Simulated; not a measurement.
# O8B4NiH, r2SCAN: a self-consistent calculation at fixed positions

Program: an electronic-structure code (development build), plane waves with its own PAW datasets. The cell is a crystal's, with a point defect. It was generated, and needn't be a real material.

## Input

Lengths are in Å, energies in eV and positions fractional. Keys for the starting density, mixing and convergence are left out.

```yaml
crystal:
  lattice:
    - [4.556699, 2.726038, 0.004509]
    - [4.54654, -2.709031, 0.000147]
    - [1.366947, -0.000763, -4.133175]
  atoms:
    - { symbol: O, position: [0.444563, 0.817635, 0.042951] }
    - { symbol: O, position: [0.229335, 0.534294, 0.485192] }
    - { symbol: O, position: [0.473806, 0.218249, 0.975111] }
    - { symbol: O, position: [0.793257, 0.487833, 0.535777] }
    - { symbol: B, position: [0.930704, 0.725396, 0.352764] }
    - { symbol: B, position: [0.291132, 0.060634, 0.115594] }
    - { symbol: B, position: [0.068178, 0.282609, 0.678533] }
    - { symbol: B, position: [0.697566, 0.908216, 0.892216] }
    - { symbol: Ni, position: [0.296375, 0.685677, 0.778757] }
    - { symbol: H, position: [0.622308, 0.365167, 0.225058] }
    - { symbol: O, position: [0.972145, 0.77345, 0.006049] }
    - { symbol: O, position: [0.274151, 0.027632, 0.45403] }
    - { symbol: O, position: [0.053197, 0.240104, 0.974676] }
    - { symbol: O, position: [0.771072, 0.95661, 0.564858] }
kpoints:
  mp_grid: { grid: [4, 4, 4], shift: [0.5, 0.5, 0.0] }
magnetization:
  spin_polarized: false
scf:
  occupations: { method: fermi_dirac }
  lower_state_search: "off"
hamiltonian:
  pseudopotentials: { kind: paw }
  xc: r2scan
basis:
  ecutwfc: 500
```

## Result

- Free energy: -11034.1577 eV per cell, -788.1541 eV per atom (its zero depends on the PAW datasets)
- Energy extrapolated to zero smearing: -11034.0850 eV per cell
- Valence electrons: 79
- k-points at the start of the run: 32
- Spin: not polarised

Electrons near each atom are the smooth valence density's integral over a sphere (radii in Å: O 0.95, B 1.15, Ni 1.38, H 0.66). The spheres may overlap, only waves up to 11 Å⁻¹ are summed, and the values aren't ionic charges.

| Atom | Electrons |
|---|---|
| O 1 | 6.18 |
| O 2 | 5.76 |
| O 3 | 5.89 |
| O 4 | 5.79 |
| B 5 | 4.31 |
| B 6 | 6.86 |
| B 7 | 4.92 |
| B 8 | 5.07 |
| Ni 9 | 18.71 |
| H 10 | 0.27 |
| O 11 | 6.17 |
| O 12 | 5.92 |
| O 13 | 6.26 |
| O 14 | 6.03 |

Long-wave Fourier components of the smooth valence density, as its integral over the cell times exp(-iG·r), in electrons:

| h k l | d, Å | Re | Im |
|---|---|---|---|
| 1 0 0 | 4.610 | -0.62 | -18.0 |
| 0 1 0 | 4.593 | 0.44 | 14.8 |
| 1 1 0 | 4.322 | 4.44 | 1.58 |
| 0 0 1 | 4.134 | 4.00 | 15.7 |
| 1 1 1 | 3.605 | -2.69 | 12.5 |
| 1 0 1 | 3.368 | 3.92 | -7.06 |
| 0 1 1 | 3.366 | -4.08 | -5.13 |
| 1 0 -1 | 2.852 | -11.3 | -3.14 |
| 0 1 -1 | 2.844 | 13.5 | 6.05 |
| 1 -1 0 | 2.717 | -10.3 | 6.16 |
| 1 1 -1 | 2.607 | 4.41 | -11.5 |
| 2 1 0 | 2.550 | -6.94 | -10.9 |
| 1 2 0 | 2.542 | -14.2 | 12.0 |
| 2 1 1 | 2.502 | 14.0 | -3.14 |

This state isn't known to be the ground state.
